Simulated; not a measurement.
# Ir4S7Se, PBE: a self-consistent calculation at fixed positions

Program: an electronic-structure code (development build), plane waves with its own PAW datasets. The cell is a crystal's, with a point defect. It was generated, and needn't be a real material.

## Input

Lengths are in Å, energies in eV and positions fractional. Keys for the starting density, mixing and convergence are left out.

```yaml
crystal:
  lattice:
    - [5.854109, 0.001822, 0.042744]
    - [0.001822, 5.900858, 0.00367]
    - [0.042744, 0.00367, 5.833639]
  atoms:
    - { symbol: Ir, position: [8.6e-05, 0.008345, 0.991211] }
    - { symbol: Ir, position: [0.495566, 0.986409, 0.506194] }
    - { symbol: Ir, position: [0.476412, 0.514664, 0.991224] }
    - { symbol: Ir, position: [0.951403, 0.525955, 0.489811] }
    - { symbol: S, position: [0.388777, 0.423453, 0.394899] }
    - { symbol: S, position: [0.139965, 0.5891, 0.886092] }
    - { symbol: Se, position: [0.894995, 0.133309, 0.574283] }
    - { symbol: S, position: [0.591874, 0.913404, 0.124281] }
    - { symbol: S, position: [0.617473, 0.599852, 0.6263] }
    - { symbol: S, position: [0.891106, 0.419527, 0.123952] }
    - { symbol: S, position: [0.085251, 0.885258, 0.349521] }
    - { symbol: S, position: [0.350206, 0.066986, 0.930249] }
kpoints:
  mp_grid: { grid: [3, 3, 3], shift: [0.5, 0.0, 0.5] }
magnetization:
  spin_polarized: false
scf:
  occupations: { method: fermi_dirac }
  lower_state_search: "off"
hamiltonian:
  pseudopotentials: { kind: paw }
  xc: pbe
basis:
  ecutwfc: 420
```

## Result

- Free energy: -59523.9791 eV per cell, -4960.3316 eV per atom (its zero depends on the PAW datasets)
- Energy extrapolated to zero smearing: -59523.8545 eV per cell
- Valence electrons: 126
- k-points at the start of the run: 14
- Spin: not polarised

Electrons near each atom are the smooth valence density's integral over a sphere (radii in Å: Ir 1.40, S 1.32, Se 1.40). The spheres may overlap, only waves up to 11 Å⁻¹ are summed, and the values aren't ionic charges.

| Atom | Electrons |
|---|---|
| Ir 1 | 16.24 |
| Ir 2 | 15.90 |
| Ir 3 | 16.19 |
| Ir 4 | 16.38 |
| S 5 | 5.37 |
| S 6 | 5.66 |
| Se 7 | 15.30 |
| S 8 | 5.62 |
| S 9 | 5.83 |
| S 10 | 5.50 |
| S 11 | 5.61 |
| S 12 | 5.83 |

Long-wave Fourier components of the smooth valence density, as its integral over the cell times exp(-iG·r), in electrons:

| h k l | d, Å | Re | Im |
|---|---|---|---|
| 0 1 0 | 5.901 | 5.39 | -1.87 |
| 1 0 0 | 5.854 | 7.51 | 6.28 |
| 0 0 1 | 5.833 | -7.87 | 2.69 |
| 1 0 1 | 4.162 | -7.88 | -11.7 |
| 1 1 0 | 4.157 | 9.64 | -6.45 |
| 1 -1 0 | 4.154 | 0.82 | 8.40 |
| 0 1 1 | 4.151 | -0.85 | 6.50 |
| 0 1 -1 | 4.146 | -7.05 | 2.25 |
| 1 0 -1 | 4.102 | -4.54 | -14.1 |
| 1 1 1 | 3.404 | 27.0 | 8.63 |
| 1 -1 1 | 3.399 | 25.9 | 0.45 |
| 1 -1 -1 | 3.369 | 36.2 | -4.03 |
| 1 1 -1 | 3.367 | 23.1 | -2.31 |
| 0 2 0 | 2.950 | 44.6 | -12.6 |

This state isn't known to be the ground state.
